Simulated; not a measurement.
# IrCe2In8, r2SCAN: a self-consistent calculation at fixed positions

Program: an electronic-structure code (development build), plane waves with its own PAW datasets. The cell matches entry 4000238 of the Crystallography Open Database, at 0.993 times its volume per atom.

## Input

Lengths are in Å, energies in eV and positions fractional. Keys for the starting density, mixing and convergence are left out.

```yaml
crystal:
  lattice:
    - [4.660408, 0.0, 0.0]
    - [0.0, 4.660408, 0.0]
    - [0.0, 0.0, 12.167348]
  atoms:
    - { symbol: Ir, position: [0.0, 0.0, 0.5] }
    - { symbol: Ce, position: [0.0, 0.0, 0.80602] }
    - { symbol: Ce, position: [0.0, 0.0, 0.19398] }
    - { symbol: In, position: [0.5, 0.0, 0.0] }
    - { symbol: In, position: [0.0, 0.5, 0.0] }
    - { symbol: In, position: [0.0, 0.5, 0.61993] }
    - { symbol: In, position: [0.5, 0.0, 0.61993] }
    - { symbol: In, position: [0.0, 0.5, 0.38007] }
    - { symbol: In, position: [0.5, 0.0, 0.38007] }
    - { symbol: In, position: [0.5, 0.5, 0.80562] }
    - { symbol: In, position: [0.5, 0.5, 0.19438] }
kpoints:
  mp_grid: { grid: [4, 4, 2], shift: [0.0, 0.0, 0.0] }
magnetization:
  spin_polarized: false
scf:
  occupations: { method: fermi_dirac }
  lower_state_search: standard
hamiltonian:
  pseudopotentials: { kind: paw }
  xc: r2scan
basis:
  ecutwfc: 500
```

## Result

- Free energy: -70028.3097 eV per cell, -6366.2100 eV per atom (its zero depends on the PAW datasets)
- Energy extrapolated to zero smearing: -70028.1128 eV per cell
- Valence electrons: 145
- k-points at the start of the run: 12
- Spin: not polarised

Electrons near each atom are the smooth valence density's integral over a sphere (radii in Å: Ir 1.40, Ce 1.40, In 1.40). The spheres may overlap, only waves up to 11 Å⁻¹ are summed, and the values aren't ionic charges.

| Atom | Electrons |
|---|---|
| Ir 1 | 16.06 |
| Ce 2 | 9.35 |
| Ce 3 | 9.35 |
| In 4 | 11.48 |
| In 5 | 11.48 |
| In 6 | 11.56 |
| In 7 | 11.56 |
| In 8 | 11.56 |
| In 9 | 11.56 |
| In 10 | 11.50 |
| In 11 | 11.50 |

Long-wave Fourier components of the smooth valence density, as its integral over the cell times exp(-iG·r), in electrons:

| h k l | d, Å | Re | Im |
|---|---|---|---|
| 0 0 1 | 12.167 | -11.6 | 0.00 |
| 0 0 2 | 6.084 | 8.80 | 0.00 |
| 0 1 0 | 4.660 | 8.99 | 0.00 |
| 1 0 0 | 4.660 | 8.99 | 0.00 |
| 0 1 1 | 4.352 | -14.9 | 0.00 |
| 0 1 -1 | 4.352 | -14.9 | 0.00 |
| 1 0 1 | 4.352 | -14.9 | 0.00 |
| 1 0 -1 | 4.352 | -14.9 | 0.00 |
| 0 0 3 | 4.056 | 1.86 | 0.00 |
| 0 1 2 | 3.700 | 16.3 | 0.00 |
| 0 1 -2 | 3.700 | 16.3 | 0.00 |
| 1 0 2 | 3.700 | 16.3 | 0.00 |
| 1 0 -2 | 3.700 | 16.3 | 0.00 |
| 1 1 0 | 3.295 | -11.5 | 0.00 |

This state isn't known to be the ground state.
